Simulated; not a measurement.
# LiZnP, a composed functional: a self-consistent calculation at fixed positions

Program: an electronic-structure code (development build), plane waves with its own PAW datasets. The cell is strained, with displaced atoms. It was generated, and needn't be a real material.

## Input

Lengths are in Å, energies in eV and positions fractional. Keys for the starting density, mixing and convergence are left out.

```yaml
crystal:
  lattice:
    - [-0.024269, 2.864449, 2.812911]
    - [2.780557, -0.008649, 2.797291]
    - [2.802686, 2.870958, -0.030777]
  atoms:
    - { symbol: Li, position: [0.67721, 0.808502, 0.861932] }
    - { symbol: Zn, position: [0.310733, 0.137814, 0.294321] }
    - { symbol: P, position: [0.994943, 0.981578, 0.973545] }
kpoints:
  mp_grid: { grid: [6, 6, 6], shift: [0.5, 0.0, 0.5] }
magnetization:
  spin_polarized: false
scf:
  occupations: { method: fermi_dirac }
  lower_state_search: "off"
hamiltonian:
  pseudopotentials: { kind: paw }
  xc: { exchange: r2scan, correlation: pbe }
basis:
  ecutwfc: 500
```

## Result

- Free energy: -4290.2819 eV per cell, -1430.0940 eV per atom (its zero depends on the PAW datasets)
- Energy extrapolated to zero smearing: -4290.2819 eV per cell
- Valence electrons: 20
- k-points at the start of the run: 108
- Spin: not polarised

Electrons near each atom are the smooth valence density's integral over a sphere (radii in Å: Li 1.40, Zn 1.40, P 1.39). The spheres may overlap, only waves up to 11 Å⁻¹ are summed, and the values aren't ionic charges.

| Atom | Electrons |
|---|---|
| Li 1 | 3.52 |
| Zn 2 | 11.47 |
| P 3 | 4.86 |

Long-wave Fourier components of the smooth valence density, as the integral over the cell of the density times exp(-iG·r), in electrons:

| h k l | d, Å | Re | Im |
|---|---|---|---|
| 0 0 1 | 3.293 | 1.11 | -6.61 |
| 1 0 0 | 3.283 | -1.91 | -6.38 |
| 0 1 0 | 3.258 | 8.57 | -4.61 |
| 1 1 1 | 3.245 | 0.51 | 7.91 |
| 1 0 1 | 2.872 | -6.62 | 5.86 |
| 1 1 0 | 2.820 | -7.93 | -2.50 |
| 0 1 1 | 2.804 | -6.69 | -1.32 |
| 0 1 -1 | 2.018 | 5.32 | 5.90 |
| 1 -1 0 | 2.007 | 4.23 | -4.65 |
| 2 1 1 | 2.007 | 7.66 | -2.26 |
| 1 1 2 | 2.005 | 6.80 | -2.79 |
| 1 0 -1 | 2.005 | 7.17 | 0.66 |
| 1 2 1 | 1.972 | 5.61 | 3.23 |
| 1 0 2 | 1.730 | 3.37 | 2.52 |

This state isn't known to be the ground state.
